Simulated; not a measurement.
# Fe6Ge6Er3, a composed functional: a self-consistent calculation at fixed positions

Program: an electronic-structure code (development build), plane waves with its own PAW datasets. The cell is a slab in vacuum. It was generated, and needn't be a real material.

## Input

Lengths are in Å, energies in eV and positions fractional. Keys for the starting density, mixing and convergence are left out.

```yaml
crystal:
  lattice:
    - [3.960015, 0.0, 0.0]
    - [1.526199, -5.41617, 0.0]
    - [0.0, 0.0, 24.720433]
  atoms:
    - { symbol: Fe, position: [0.68118, 0.613529, 0.060215] }
    - { symbol: Fe, position: [0.472171, 0.908311, 0.219242] }
    - { symbol: Fe, position: [0.294453, 0.214536, 0.378842] }
    - { symbol: Fe, position: [0.094399, 0.759574, 0.141009] }
    - { symbol: Fe, position: [0.888136, 0.053227, 0.29915] }
    - { symbol: Fe, position: [0.702314, 0.35382, 0.460138] }
    - { symbol: Ge, position: [0.274196, 0.402303, 0.081592] }
    - { symbol: Ge, position: [0.083953, 0.69693, 0.238855] }
    - { symbol: Ge, position: [0.89492, 0.983123, 0.398475] }
    - { symbol: Ge, position: [0.492419, 0.968085, 0.121015] }
    - { symbol: Ge, position: [0.288238, 0.276333, 0.281301] }
    - { symbol: Ge, position: [0.093046, 0.568343, 0.4393] }
    - { symbol: Er, position: [0.991194, 0.042622, 0.018723] }
    - { symbol: Er, position: [0.780622, 0.330966, 0.179677] }
    - { symbol: Er, position: [0.591539, 0.636089, 0.34081] }
kpoints:
  mp_grid: { grid: [5, 4, 1], shift: [0.5, 0.0, 0.0] }
magnetization:
  spin_polarized: false
scf:
  occupations: { method: fermi_dirac, width: 0.0714 }
  lower_state_search: standard
hamiltonian:
  pseudopotentials: { kind: paw }
  xc: { exchange: r2scan, correlation: pbesol }
basis:
  ecutwfc: 500
```

## Result

- Free energy: -89107.4989 eV per cell, -5940.4999 eV per atom (its zero depends on the PAW datasets)
- Energy extrapolated to zero smearing: -89107.0228 eV per cell
- Valence electrons: 246
- k-points at the start of the run: 11
- Spin: not polarised

Electrons near each atom are the smooth valence density's integral over a sphere (radii in Å: Fe 1.40, Ge 1.40, Er 1.40). The spheres may overlap, only waves up to 11 Å⁻¹ are summed, and the values aren't ionic charges.

| Atom | Electrons |
|---|---|
| Fe 1 | 15.65 |
| Fe 2 | 15.87 |
| Fe 3 | 15.78 |
| Fe 4 | 15.90 |
| Fe 5 | 15.83 |
| Fe 6 | 15.47 |
| Ge 7 | 13.30 |
| Ge 8 | 13.44 |
| Ge 9 | 13.28 |
| Ge 10 | 13.41 |
| Ge 11 | 13.38 |
| Ge 12 | 13.23 |
| Er 13 | 19.88 |
| Er 14 | 19.94 |
| Er 15 | 19.93 |

Long-wave Fourier components of the smooth valence density, as its integral over the cell times exp(-iG·r), in electrons:

| h k l | d, Å | Re | Im |
|---|---|---|---|
| 0 0 1 | 24.720 | 11.7 | -162 |
| 0 0 2 | 12.360 | -10.7 | -1.41 |
| 0 0 3 | 8.240 | 10.6 | -49.8 |
| 0 0 4 | 6.180 | -10.5 | -1.65 |
| 0 1 0 | 5.416 | 3.54 | -4.27 |
| 0 1 1 | 5.291 | 18.2 | 9.69 |
| 0 1 -1 | 5.291 | 13.6 | 20.5 |
| 0 1 2 | 4.961 | 4.03 | -9.02 |
| 0 1 -2 | 4.961 | -28.9 | -10.6 |
| 0 0 5 | 4.944 | 11.2 | -22.6 |
| 0 1 3 | 4.526 | 16.8 | 12.5 |
| 0 1 -3 | 4.526 | 23.3 | -22.6 |
| 0 0 6 | 4.120 | -2.84 | -5.06 |
| 0 1 4 | 4.073 | 10.8 | -11.9 |

This state isn't known to be the ground state.
